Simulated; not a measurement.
# Pr5S5, PBE: a self-consistent calculation at fixed positions

Program: an electronic-structure code (development build), plane waves with its own PAW datasets. The cell is a slab in vacuum. It was generated, and needn't be a real material.

## Input

Lengths are in Å, energies in eV and positions fractional. Keys for the starting density, mixing and convergence are left out.

```yaml
crystal:
  lattice:
    - [3.943883, 0.0, 0.0]
    - [1.962164, 3.408437, 0.0]
    - [0.0, 0.0, 26.461937]
  atoms:
    - { symbol: Pr, position: [0.07045, 0.107063, 0.029514] }
    - { symbol: Pr, position: [0.431897, 0.41046, 0.1542] }
    - { symbol: Pr, position: [0.772014, 0.727632, 0.274776] }
    - { symbol: Pr, position: [0.02889, 0.129011, 0.396237] }
    - { symbol: Pr, position: [0.425023, 0.433019, 0.517165] }
    - { symbol: S, position: [0.759781, 0.745299, 0.089272] }
    - { symbol: S, position: [0.08622, 0.083382, 0.212313] }
    - { symbol: S, position: [0.400018, 0.405038, 0.330145] }
    - { symbol: S, position: [0.764983, 0.732965, 0.456749] }
    - { symbol: S, position: [0.051509, 0.101625, 0.57733] }
kpoints:
  mp_grid: { grid: [5, 5, 1], shift: [0.0, 0.0, 0.0] }
magnetization:
  spin_polarized: false
scf:
  occupations: { method: fermi_dirac }
  lower_state_search: "off"
hamiltonian:
  pseudopotentials: { kind: paw }
  xc: pbe
basis:
  ecutwfc: 420
```

## Result

- Free energy: -39198.8112 eV per cell, -3919.8811 eV per atom (its zero depends on the PAW datasets)
- Energy extrapolated to zero smearing: -39197.8496 eV per cell
- Valence electrons: 95
- k-points at the start of the run: 13
- Spin: not polarised

Electrons near each atom are the smooth valence density's integral over a sphere (radii in Å: Pr 1.40, S 1.32). The spheres may overlap, only waves up to 11 Å⁻¹ are summed, and the values aren't ionic charges.

| Atom | Electrons |
|---|---|
| Pr 1 | 10.47 |
| Pr 2 | 10.54 |
| Pr 3 | 10.58 |
| Pr 4 | 10.54 |
| Pr 5 | 10.49 |
| S 6 | 5.51 |
| S 7 | 5.56 |
| S 8 | 5.56 |
| S 9 | 5.57 |
| S 10 | 5.28 |

Long-wave Fourier components of the smooth valence density, as its integral over the cell times exp(-iG·r), in electrons:

| h k l | d, Å | Re | Im |
|---|---|---|---|
| 0 0 1 | 26.462 | -12.5 | -44.9 |
| 0 0 2 | 13.231 | 13.0 | -7.79 |
| 0 0 3 | 8.821 | -5.91 | -5.06 |
| 0 0 4 | 6.615 | 7.07 | -10.1 |
| 0 0 5 | 5.292 | 1.28 | -0.15 |
| 0 0 6 | 4.410 | 2.04 | -7.55 |
| 0 0 7 | 3.780 | 7.86 | -0.50 |
| 1 0 0 | 3.418 | 5.19 | -1.27 |
| 1 1 0 | 3.409 | 5.69 | -3.13 |
| 0 1 0 | 3.408 | -0.64 | -7.47 |
| 1 0 1 | 3.390 | 4.95 | -1.19 |
| 1 0 -1 | 3.390 | -1.10 | 0.44 |
| 1 1 1 | 3.381 | -1.77 | -0.73 |
| 1 1 -1 | 3.381 | -3.20 | -5.10 |

This state isn't known to be the ground state.
